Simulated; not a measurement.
# V2F4, a composed functional: a self-consistent calculation at fixed positions

Program: an electronic-structure code (development build), plane waves with its own PAW datasets. The cell is a known structure type with other elements put in, at an estimated volume. It was generated, and needn't be a real material.

## Input

Lengths are in Å, energies in eV and positions fractional. Keys for the starting density, mixing and convergence are left out.

```yaml
crystal:
  lattice:
    - [4.721212, 0.0, 0.0]
    - [0.0, 4.721212, 0.0]
    - [0.0, 0.0, 3.328533]
  atoms:
    - { symbol: V, position: [0.0, 0.0, 0.0], spin: 2.0 }
    - { symbol: V, position: [0.5, 0.5, 0.5], spin: 2.0 }
    - { symbol: F, position: [0.301, 0.301, 0.0] }
    - { symbol: F, position: [0.199, 0.801, 0.5] }
    - { symbol: F, position: [0.699, 0.699, 0.0] }
    - { symbol: F, position: [0.801, 0.199, 0.5] }
kpoints:
  mp_grid: { grid: [2, 2, 3], shift: [0, 0, 0] }
magnetization:
  spin_polarized: true
scf:
  occupations: { method: fermi_dirac, width: 0.013 }
  lower_state_search: full
hamiltonian:
  pseudopotentials: { kind: paw }
  xc: { exchange: pbesol, correlation: pbesol, exx: { coeff: 0.45 } }
basis:
  ecutwfc: 420
```

## Result

The hybrid ran on the mesh above. Its free energy and density were then corrected to a 4×4×5 mesh, by adding the change that a PBEsol run showed between the two meshes.

- Free energy: -9023.1383 eV per cell, -1503.8564 eV per atom (its zero depends on the PAW datasets)
- Valence electrons: 54
- Spin: collinear
- Total spin moment of the cell: about 0.0 μB

Electrons near each atom are the smooth valence density's integral over a sphere (radii in Å: V 1.40, F 0.96). The spheres may overlap, only waves up to 11 Å⁻¹ are summed, and the values aren't ionic charges. The spin moments are the program's own, from other spheres that don't overlap.

| Atom | Electrons | Spin moment, μB |
|---|---|---|
| V 1 | 12.21 | -2.25 |
| V 2 | 12.21 | 2.25 |
| F 3 | 6.82 | 0.00 |
| F 4 | 6.82 | 0.00 |
| F 5 | 6.82 | 0.00 |
| F 6 | 6.82 | 0.00 |

Long-wave Fourier components of the smooth valence density, as its integral over the cell times exp(-iG·r), in electrons:

| h k l | d, Å | Re | Im |
|---|---|---|---|
| 1 1 0 | 3.338 | 20.1 | 0.00 |
| 1 -1 0 | 3.338 | 20.1 | 0.00 |
| 0 1 1 | 2.720 | 9.09 | 0.00 |
| 0 1 -1 | 2.720 | 9.09 | 0.00 |
| 1 0 1 | 2.720 | 9.09 | 0.00 |
| 1 0 -1 | 2.720 | 9.09 | 0.00 |
| 0 2 0 | 2.361 | -1.14 | 0.00 |
| 2 0 0 | 2.361 | -1.14 | 0.00 |
| 1 1 1 | 2.357 | -17.0 | 0.00 |
| 1 1 -1 | 2.357 | -17.0 | 0.00 |
| 1 -1 1 | 2.357 | 17.0 | 0.00 |
| 1 -1 -1 | 2.357 | 17.0 | 0.00 |
| 1 2 0 | 2.111 | 9.63 | 0.00 |
| 1 -2 0 | 2.111 | -9.63 | 0.00 |

This state isn't known to be the ground state.
